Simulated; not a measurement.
# Ti2Si2Sb2, a composed functional: a self-consistent calculation at fixed positions

Program: an electronic-structure code (development build), plane waves with its own PAW datasets. The cell is a known structure type with other elements put in, then strained and with its atoms displaced. It was generated, and needn't be a real material.

## Input

Lengths are in Å, energies in eV and positions fractional. Keys for the starting density, mixing and convergence are left out.

```yaml
crystal:
  lattice:
    - [3.63359, -0.002176, -0.071294]
    - [-0.002176, 3.747629, 0.029961]
    - [-0.158173, 0.066472, 8.097701]
  atoms:
    - { symbol: Ti, position: [0.229893, 0.217101, 0.263365], spin: 1.0 }
    - { symbol: Ti, position: [0.792123, 0.735346, 0.762089], spin: 1.0 }
    - { symbol: Si, position: [0.734628, 0.280166, 0.010494] }
    - { symbol: Si, position: [0.298759, 0.739954, 0.015765] }
    - { symbol: Sb, position: [0.242348, 0.234172, 0.58995] }
    - { symbol: Sb, position: [0.781419, 0.731237, 0.38312] }
kpoints:
  mp_grid: { grid: [3, 3, 1], shift: [0, 0, 0] }
magnetization:
  spin_polarized: true
scf:
  occupations: { method: gaussian, width: 0.0299 }
hamiltonian:
  pseudopotentials: { kind: paw }
  xc: { exchange: pbe, correlation: pbe, exx: { coeff: 0.421 } }
basis:
  ecutwfc: 420
```

## Result

The hybrid ran on the mesh above. Its free energy and density were then corrected to a 5×5×3 mesh, by adding the change that a PBE run showed between the two meshes.

- Free energy: -19254.8156 eV per cell, -3209.1359 eV per atom (its zero depends on the PAW datasets)
- Valence electrons: 62
- k-points at the start of the run: 5
- Spin: collinear
- Total spin moment of the cell: about -0.5 μB

Electrons near each atom are the smooth valence density's integral over a sphere (radii in Å: Ti 1.40, Si 1.40, Sb 1.40). The spheres may overlap, only waves up to 11 Å⁻¹ are summed, and the values aren't ionic charges. The spin moments are the program's own, from other spheres that don't overlap.

| Atom | Electrons | Spin moment, μB |
|---|---|---|
| Ti 1 | 11.02 | -0.07 |
| Ti 2 | 10.71 | -0.32 |
| Si 3 | 3.45 | 0.01 |
| Si 4 | 3.45 | 0.00 |
| Sb 5 | 13.25 | -0.05 |
| Sb 6 | 13.31 | -0.01 |

Long-wave Fourier components of the smooth valence density, as its integral over the cell times exp(-iG·r), in electrons:

| h k l | d, Å | Re | Im |
|---|---|---|---|
| 0 0 1 | 8.092 | -15.2 | -2.41 |
| 0 0 2 | 4.046 | -7.77 | 3.22 |
| 0 1 0 | 3.747 | 0.32 | 0.07 |
| 1 0 0 | 3.631 | 5.09 | -0.41 |
| 0 1 1 | 3.421 | -4.45 | 1.24 |
| 0 1 -1 | 3.380 | 3.26 | 3.33 |
| 1 0 -1 | 3.363 | 1.51 | 2.35 |
| 1 0 1 | 3.266 | -5.97 | 2.44 |
| 0 1 2 | 2.772 | -16.2 | -4.32 |
| 1 0 -2 | 2.757 | 12.8 | -4.14 |
| 0 1 -2 | 2.727 | 14.5 | -1.15 |
| 0 0 3 | 2.697 | 7.23 | 1.13 |
| 1 0 2 | 2.651 | -17.3 | -0.72 |
| 1 -1 0 | 2.609 | 26.3 | -5.52 |

This state isn't known to be the ground state.
